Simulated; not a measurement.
# Ni3Mn, r2SCAN: a self-consistent calculation at fixed positions

Program: an electronic-structure code (development build), plane waves with its own PAW datasets. The cell is a known structure type with other elements put in, at an estimated volume. It was generated, and needn't be a real material.

## Input

Lengths are in Å, energies in eV and positions fractional. Keys for the starting density, mixing and convergence are left out.

```yaml
crystal:
  lattice:
    - [3.580329, 0.0, 0.0]
    - [0.0, 3.580329, 0.0]
    - [0.0, 0.0, 3.580329]
  atoms:
    - { symbol: Ni, position: [0.0, 0.5, 0.5] }
    - { symbol: Ni, position: [0.5, 0.0, 0.5] }
    - { symbol: Ni, position: [0.5, 0.5, 0.0] }
    - { symbol: Mn, position: [0.0, 0.0, 0.0] }
kpoints:
  mp_grid: { grid: [5, 5, 5], shift: [0.5, 0.5, 0.5] }
magnetization:
  spin_polarized: false
scf:
  occupations: { method: fermi_dirac }
  lower_state_search: "off"
hamiltonian:
  pseudopotentials: { kind: paw }
  xc: r2scan
basis:
  ecutwfc: 500
```

## Result

- Free energy: -21438.4302 eV per cell, -5359.6076 eV per atom (its zero depends on the PAW datasets)
- Energy extrapolated to zero smearing: -21438.2703 eV per cell
- Valence electrons: 69
- k-points at the start of the run: 10
- Spin: not polarised

Electrons near each atom are the smooth valence density's integral over a sphere (radii in Å: Ni 1.38, Mn 1.40). The spheres may overlap, only waves up to 11 Å⁻¹ are summed, and the values aren't ionic charges.

| Atom | Electrons |
|---|---|
| Ni 1 | 17.89 |
| Ni 2 | 17.89 |
| Ni 3 | 17.89 |
| Mn 4 | 14.72 |

Long-wave Fourier components of the smooth valence density, as its integral over the cell times exp(-iG·r), in electrons:

| h k l | d, Å | Re | Im |
|---|---|---|---|
| 0 0 1 | 3.580 | -3.23 | 0.00 |
| 0 1 0 | 3.580 | -3.23 | 0.00 |
| 1 0 0 | 3.580 | -3.23 | 0.00 |
| 0 1 1 | 2.532 | -3.19 | 0.00 |
| 0 1 -1 | 2.532 | -3.19 | 0.00 |
| 1 0 1 | 2.532 | -3.19 | 0.00 |
| 1 0 -1 | 2.532 | -3.19 | 0.00 |
| 1 1 0 | 2.532 | -3.19 | 0.00 |
| 1 -1 0 | 2.532 | -3.19 | 0.00 |
| 1 1 1 | 2.067 | 39.9 | 0.00 |
| 1 1 -1 | 2.067 | 39.9 | 0.00 |
| 1 -1 1 | 2.067 | 39.9 | 0.00 |
| 1 -1 -1 | 2.067 | 39.9 | 0.00 |
| 0 0 2 | 1.790 | 35.0 | 0.00 |

This state isn't known to be the ground state.
